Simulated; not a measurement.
# HoSe, HSE06: a self-consistent calculation at fixed positions

Program: an electronic-structure code (development build), plane waves with its own PAW datasets. The cell is a known structure type with other elements put in, at an estimated volume. It was generated, and needn't be a real material.

## Input

Lengths are in Å, energies in eV and positions fractional. Keys for the starting density, mixing and convergence are left out.

```yaml
crystal:
  lattice:
    - [0.0, 3.01576, 3.01576]
    - [3.01576, 0.0, 3.01576]
    - [3.01576, 3.01576, 0.0]
  atoms:
    - { symbol: Ho, position: [0.0, 0.0, 0.0] }
    - { symbol: Se, position: [0.5, 0.5, 0.5] }
kpoints:
  mp_grid: { grid: [3, 3, 3], shift: [0, 0, 0] }
magnetization:
  spin_polarized: false
scf:
  occupations: { method: fermi_dirac, width: 0.0106 }
hamiltonian:
  pseudopotentials: { kind: paw }
  xc: hse06
basis:
  ecutwfc: 420
```

## Result

The hybrid ran on the mesh above. Its free energy and density were then corrected to a 5×5×5 mesh, by adding the change that a PBE run showed between the two meshes.

- Free energy: -16789.4858 eV per cell, -8394.7429 eV per atom (its zero depends on the PAW datasets)
- Valence electrons: 37
- Spin: not polarised

Electrons near each atom are the smooth valence density's integral over a sphere (radii in Å: Ho 1.40, Se 1.40). The spheres may overlap, only waves up to 11 Å⁻¹ are summed, and the values aren't ionic charges.

| Atom | Electrons |
|---|---|
| Ho 1 | 18.78 |
| Se 2 | 15.13 |

Long-wave Fourier components of the smooth valence density, as its integral over the cell times exp(-iG·r), in electrons:

| h k l | d, Å | Re | Im |
|---|---|---|---|
| 0 0 1 | 3.482 | 2.87 | 0.00 |
| 0 1 0 | 3.482 | 2.86 | 0.00 |
| 1 0 0 | 3.482 | 2.86 | 0.00 |
| 1 1 1 | 3.482 | 2.87 | 0.00 |
| 0 1 1 | 3.016 | 24.5 | 0.00 |
| 1 0 1 | 3.016 | 24.5 | 0.00 |
| 1 1 0 | 3.016 | 24.5 | 0.00 |
| 0 1 -1 | 2.132 | 18.4 | 0.00 |
| 1 0 -1 | 2.132 | 18.4 | 0.00 |
| 1 1 2 | 2.132 | 18.4 | 0.00 |
| 1 2 1 | 2.132 | 18.4 | 0.00 |
| 1 -1 0 | 2.132 | 18.4 | 0.00 |
| 2 1 1 | 2.132 | 18.4 | 0.00 |
| 0 1 2 | 1.819 | 1.38 | 0.00 |

A later search on this cell and these settings reached a lower state, so the state above isn't the ground state.
